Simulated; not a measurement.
# Mo4S8Al, PBE: a self-consistent calculation at fixed positions

Program: an electronic-structure code (development build), plane waves with its own PAW datasets. The cell is strained, with displaced atoms. It was generated, and needn't be a real material.

## Input

Lengths are in Å, energies in eV and positions fractional. Keys for the starting density, mixing and convergence are left out.

```yaml
crystal:
  lattice:
    - [6.998694, 0.079779, 0.086895]
    - [3.529054, 5.942991, -0.040507]
    - [3.553929, 1.913611, 5.593114]
  atoms:
    - { symbol: Mo, position: [0.388173, 0.419012, 0.406757] }
    - { symbol: S, position: [0.639791, 0.639813, 0.624394] }
    - { symbol: S, position: [0.664173, 0.643516, 0.081671] }
    - { symbol: S, position: [0.065046, 0.653376, 0.640804] }
    - { symbol: S, position: [0.628527, 0.103367, 0.655256] }
    - { symbol: Al, position: [0.025198, 0.997147, 0.988847] }
    - { symbol: S, position: [0.142897, 0.137608, 0.614973] }
    - { symbol: S, position: [0.60112, 0.136278, 0.152479] }
    - { symbol: S, position: [0.122696, 0.594956, 0.179076] }
    - { symbol: S, position: [0.124272, 0.137273, 0.146048] }
    - { symbol: Mo, position: [0.395847, 0.391889, 0.820858] }
    - { symbol: Mo, position: [0.818757, 0.389865, 0.398704] }
    - { symbol: Mo, position: [0.412565, 0.812283, 0.377964] }
kpoints:
  mp_grid: { grid: [3, 3, 3], shift: [0.5, 0.0, 0.5] }
magnetization:
  spin_polarized: false
scf:
  occupations: { method: fermi_dirac }
  lower_state_search: "off"
hamiltonian:
  pseudopotentials: { kind: paw }
  xc: pbe
basis:
  ecutwfc: 420
```

## Result

- Free energy: -27587.5323 eV per cell, -2122.1179 eV per atom (its zero depends on the PAW datasets)
- Energy extrapolated to zero smearing: -27587.4450 eV per cell
- Valence electrons: 107
- k-points at the start of the run: 14
- Spin: not polarised

Electrons near each atom are the smooth valence density's integral over a sphere (radii in Å: Mo 1.40, S 1.32, Al 1.40). The spheres may overlap, only waves up to 11 Å⁻¹ are summed, and the values aren't ionic charges.

| Atom | Electrons |
|---|---|
| Mo 1 | 12.86 |
| S 2 | 5.52 |
| S 3 | 5.55 |
| S 4 | 5.41 |
| S 5 | 5.63 |
| Al 6 | 2.58 |
| S 7 | 5.51 |
| S 8 | 5.42 |
| S 9 | 5.49 |
| S 10 | 5.53 |
| Mo 11 | 12.79 |
| Mo 12 | 12.95 |
| Mo 13 | 12.83 |

Long-wave Fourier components of the smooth valence density, as its integral over the cell times exp(-iG·r), in electrons:

| h k l | d, Å | Re | Im |
|---|---|---|---|
| 1 1 1 | 5.704 | -22.1 | 9.16 |
| 0 1 0 | 5.620 | -21.4 | -9.26 |
| 0 0 1 | 5.575 | -21.3 | -10.8 |
| 1 0 0 | 5.567 | -19.7 | -8.51 |
| 1 0 1 | 4.940 | 7.70 | -0.25 |
| 1 1 0 | 4.905 | 6.48 | -0.48 |
| 0 1 1 | 4.751 | 12.3 | -0.08 |
| 2 1 1 | 3.499 | 3.65 | -2.66 |
| 0 1 -1 | 3.463 | 3.08 | -1.06 |
| 1 2 1 | 3.454 | 4.98 | 1.43 |
| 1 1 2 | 3.445 | 3.67 | 1.13 |
| 1 -1 0 | 3.404 | 3.68 | 1.14 |
| 1 0 -1 | 3.373 | 3.07 | 0.15 |
| 2 1 2 | 2.991 | 9.70 | 9.58 |

This state isn't known to be the ground state.
